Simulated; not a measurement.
# V2In2O6, B3LYP: a self-consistent calculation at fixed positions

Program: an electronic-structure code (development build), plane waves with its own PAW datasets. The cell is a known structure type with other elements put in, at an estimated volume. It was generated, and needn't be a real material.

## Input

Lengths are in Å, energies in eV and positions fractional. Keys for the starting density, mixing and convergence are left out.

```yaml
crystal:
  lattice:
    - [5.63021, 0.0, 0.0]
    - [2.815105, -5.33013, 0.0]
    - [0.0, 0.0, -5.574876]
  atoms:
    - { symbol: V, position: [0.3263, 0.3474, 0.0] }
    - { symbol: V, position: [0.6737, 0.6526, 0.0] }
    - { symbol: In, position: [0.1887, 0.6226, 0.5] }
    - { symbol: In, position: [0.8113, 0.3774, 0.5] }
    - { symbol: O, position: [0.5, 0.5, 0.752] }
    - { symbol: O, position: [0.0, 0.5, 0.248] }
    - { symbol: O, position: [0.5, 0.5, 0.248] }
    - { symbol: O, position: [0.0, 0.5, 0.752] }
    - { symbol: O, position: [0.0, 0.0, 0.5] }
    - { symbol: O, position: [0.5, 0.0, 0.0] }
kpoints:
  mp_grid: { grid: [2, 2, 2], shift: [0, 0, 0] }
magnetization:
  spin_polarized: false
scf:
  occupations: { method: fermi_dirac, width: 0.0718 }
hamiltonian:
  pseudopotentials: { kind: paw }
  xc: b3lyp
basis:
  ecutwfc: 420
```

## Result

The hybrid ran on the mesh above. Its free energy and density were then corrected to a 4×4×3 mesh, by adding the change that a BLYP run showed between the two meshes.

- Free energy: -20476.3849 eV per cell, -2047.6385 eV per atom (its zero depends on the PAW datasets)
- Valence electrons: 88
- k-points at the start of the run: 6
- Spin: not polarised

Electrons near each atom are the smooth valence density's integral over a sphere (radii in Å: V 1.40, In 1.40, O 0.95). The spheres may overlap, only waves up to 11 Å⁻¹ are summed, and the values aren't ionic charges.

| Atom | Electrons |
|---|---|
| V 1 | 12.29 |
| V 2 | 12.29 |
| In 3 | 11.84 |
| In 4 | 11.84 |
| O 5 | 5.76 |
| O 6 | 5.76 |
| O 7 | 5.76 |
| O 8 | 5.76 |
| O 9 | 5.69 |
| O 10 | 5.71 |

Long-wave Fourier components of the smooth valence density, as its integral over the cell times exp(-iG·r), in electrons:

| h k l | d, Å | Re | Im |
|---|---|---|---|
| 0 0 1 | 5.575 | 0.79 | 0.00 |
| 0 1 0 | 5.330 | -38.3 | 0.00 |
| 1 0 0 | 4.979 | -1.91 | 0.00 |
| 1 1 0 | 4.979 | -1.91 | 0.00 |
| 0 1 1 | 3.853 | 1.50 | 0.00 |
| 0 1 -1 | 3.853 | 1.50 | 0.00 |
| 1 0 1 | 3.713 | -25.4 | 0.00 |
| 1 0 -1 | 3.713 | -25.4 | 0.00 |
| 1 1 1 | 3.713 | -25.4 | 0.00 |
| 1 1 -1 | 3.713 | -25.4 | 0.00 |
| 1 2 0 | 3.005 | 2.89 | 0.00 |
| 1 -1 0 | 3.005 | 2.89 | 0.00 |
| 2 1 0 | 2.815 | 20.8 | 0.00 |
| 0 0 2 | 2.787 | 20.6 | 0.00 |

This state isn't known to be the ground state.
